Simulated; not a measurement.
# H2Y2C, r2SCAN: a self-consistent calculation at fixed positions

Program: an electronic-structure code (development build), plane waves with its own PAW datasets. The cell is strained, with displaced atoms. It was generated, and needn't be a real material.

## Input

Lengths are in Å, energies in eV and positions fractional. Keys for the starting density, mixing and convergence are left out.

```yaml
crystal:
  lattice:
    - [1.853664, 3.259119, -0.079919]
    - [-1.776399, 3.21451, -0.003597]
    - [-0.125213, -0.079105, 6.195213]
  atoms:
    - { symbol: H, position: [0.331922, 0.382159, 0.625465] }
    - { symbol: H, position: [0.629293, 0.655262, 0.386228] }
    - { symbol: "Y", position: [0.393379, 0.237308, 0.224463] }
    - { symbol: "Y", position: [0.672046, 0.698996, 0.790713] }
    - { symbol: C, position: [0.091189, 0.97615, 0.96172] }
kpoints:
  mp_grid: { grid: [6, 6, 3], shift: [0.0, 0.5, 0.5] }
magnetization:
  spin_polarized: false
scf:
  occupations: { method: methfessel_paxton, width: 0.0915 }
  lower_state_search: "off"
hamiltonian:
  pseudopotentials: { kind: paw }
  xc: r2scan
basis:
  ecutwfc: 500
```

## Result

- Free energy: -8005.4051 eV per cell, -1601.0810 eV per atom (its zero depends on the PAW datasets)
- Energy extrapolated to zero smearing: -8005.4051 eV per cell
- Valence electrons: 28
- k-points at the start of the run: 54
- Spin: not polarised

Electrons near each atom are the smooth valence density's integral over a sphere (radii in Å: H 0.66, Y 1.40, C 1.06). The spheres may overlap, only waves up to 11 Å⁻¹ are summed, and the values aren't ionic charges.

| Atom | Electrons |
|---|---|
| H 1 | 0.67 |
| H 2 | 0.69 |
| Y 3 | 8.86 |
| Y 4 | 9.05 |
| C 5 | 3.74 |

Long-wave Fourier components of the smooth valence density, as its integral over the cell times exp(-iG·r), in electrons:

| h k l | d, Å | Re | Im |
|---|---|---|---|
| 0 0 1 | 6.190 | 5.97 | 0.85 |
| 1 1 0 | 3.235 | -5.71 | -1.15 |
| 1 0 0 | 3.196 | -5.82 | -0.14 |
| 0 1 0 | 3.133 | 0.22 | 0.27 |
| 0 0 2 | 3.095 | -7.49 | 2.09 |
| 1 0 -1 | 2.897 | 7.69 | -2.86 |
| 1 1 -1 | 2.897 | -5.40 | -1.82 |
| 1 1 1 | 2.838 | 7.17 | -0.80 |
| 0 1 1 | 2.822 | -5.98 | -0.79 |
| 1 0 1 | 2.786 | -4.61 | 1.55 |
| 0 1 -1 | 2.769 | 11.0 | 2.01 |
| 1 0 -2 | 2.279 | 8.10 | -1.96 |
| 1 1 -2 | 2.265 | 2.15 | -1.06 |
| 0 1 2 | 2.228 | -1.75 | 0.79 |

This state isn't known to be the ground state.
